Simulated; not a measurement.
# V2O8Ho2, a composed functional: a self-consistent calculation at fixed positions

Program: an electronic-structure code (development build), plane waves with its own PAW datasets. The cell is a slab in vacuum. It was generated, and needn't be a real material.

## Input

Lengths are in Å, energies in eV and positions fractional. Keys for the starting density, mixing and convergence are left out.

```yaml
crystal:
  lattice:
    - [6.079758, 0.0, 0.0]
    - [-2.847294, 5.461478, 0.0]
    - [0.0, 0.0, 13.188576]
  atoms:
    - { symbol: V, position: [0.299566, 0.691651, 0.154857] }
    - { symbol: V, position: [0.796714, 0.684328, 0.334697] }
    - { symbol: O, position: [0.215072, 0.416791, 0.221164] }
    - { symbol: O, position: [0.708024, 0.426477, 0.263986] }
    - { symbol: O, position: [0.032955, 0.61268, 0.080287] }
    - { symbol: O, position: [0.032345, 0.117582, 0.035517] }
    - { symbol: O, position: [0.879151, 0.950737, 0.264243] }
    - { symbol: O, position: [0.564886, 0.780859, 0.082653] }
    - { symbol: O, position: [0.563361, 0.27648, 0.037112] }
    - { symbol: O, position: [0.374186, 0.954329, 0.217641] }
    - { symbol: Ho, position: [0.813234, 0.194921, 0.148837] }
    - { symbol: Ho, position: [0.306191, 0.188449, 0.328919] }
kpoints:
  mp_grid: { grid: [4, 4, 1], shift: [0.5, 0.5, 0.0] }
magnetization:
  spin_polarized: false
scf:
  occupations: { method: gaussian, width: 0.0438 }
  lower_state_search: "off"
hamiltonian:
  pseudopotentials: { kind: paw }
  xc: { exchange: { rpbe: 0.26, b88: 0.74 }, correlation: pbe }
basis:
  ecutwfc: 420
```

## Result

- Free energy: -33069.0228 eV per cell, -2755.7519 eV per atom (its zero depends on the PAW datasets)
- Energy extrapolated to zero smearing: -33068.9793 eV per cell
- Valence electrons: 116
- k-points at the start of the run: 8
- Spin: not polarised

Electrons near each atom are the smooth valence density's integral over a sphere (radii in Å: V 1.40, O 0.95, Ho 1.40). The spheres may overlap, only waves up to 11 Å⁻¹ are summed, and the values aren't ionic charges.

| Atom | Electrons |
|---|---|
| V 1 | 14.58 |
| V 2 | 13.13 |
| O 3 | 5.72 |
| O 4 | 5.70 |
| O 5 | 5.54 |
| O 6 | 5.25 |
| O 7 | 5.66 |
| O 8 | 5.57 |
| O 9 | 5.21 |
| O 10 | 5.76 |
| Ho 11 | 18.97 |
| Ho 12 | 18.99 |

Long-wave Fourier components of the smooth valence density, as its integral over the cell times exp(-iG·r), in electrons:

| h k l | d, Å | Re | Im |
|---|---|---|---|
| 0 0 1 | 13.189 | 26.7 | -87.3 |
| 0 0 2 | 6.594 | -31.3 | -19.8 |
| 0 1 0 | 5.462 | 5.19 | -14.8 |
| 1 0 0 | 5.391 | 1.07 | 1.59 |
| 1 -1 0 | 5.232 | 0.43 | -0.41 |
| 0 1 1 | 5.046 | -9.25 | -6.17 |
| 0 1 -1 | 5.046 | 11.1 | 1.03 |
| 1 0 1 | 4.990 | 2.90 | 5.56 |
| 1 0 -1 | 4.990 | 3.69 | 5.79 |
| 1 -1 1 | 4.863 | -23.8 | 19.0 |
| 1 -1 -1 | 4.863 | -22.0 | 20.9 |
| 0 0 3 | 4.396 | 6.93 | -4.24 |
| 0 1 2 | 4.206 | 0.53 | 4.18 |
| 0 1 -2 | 4.206 | -3.28 | 3.02 |

This state isn't known to be the ground state.
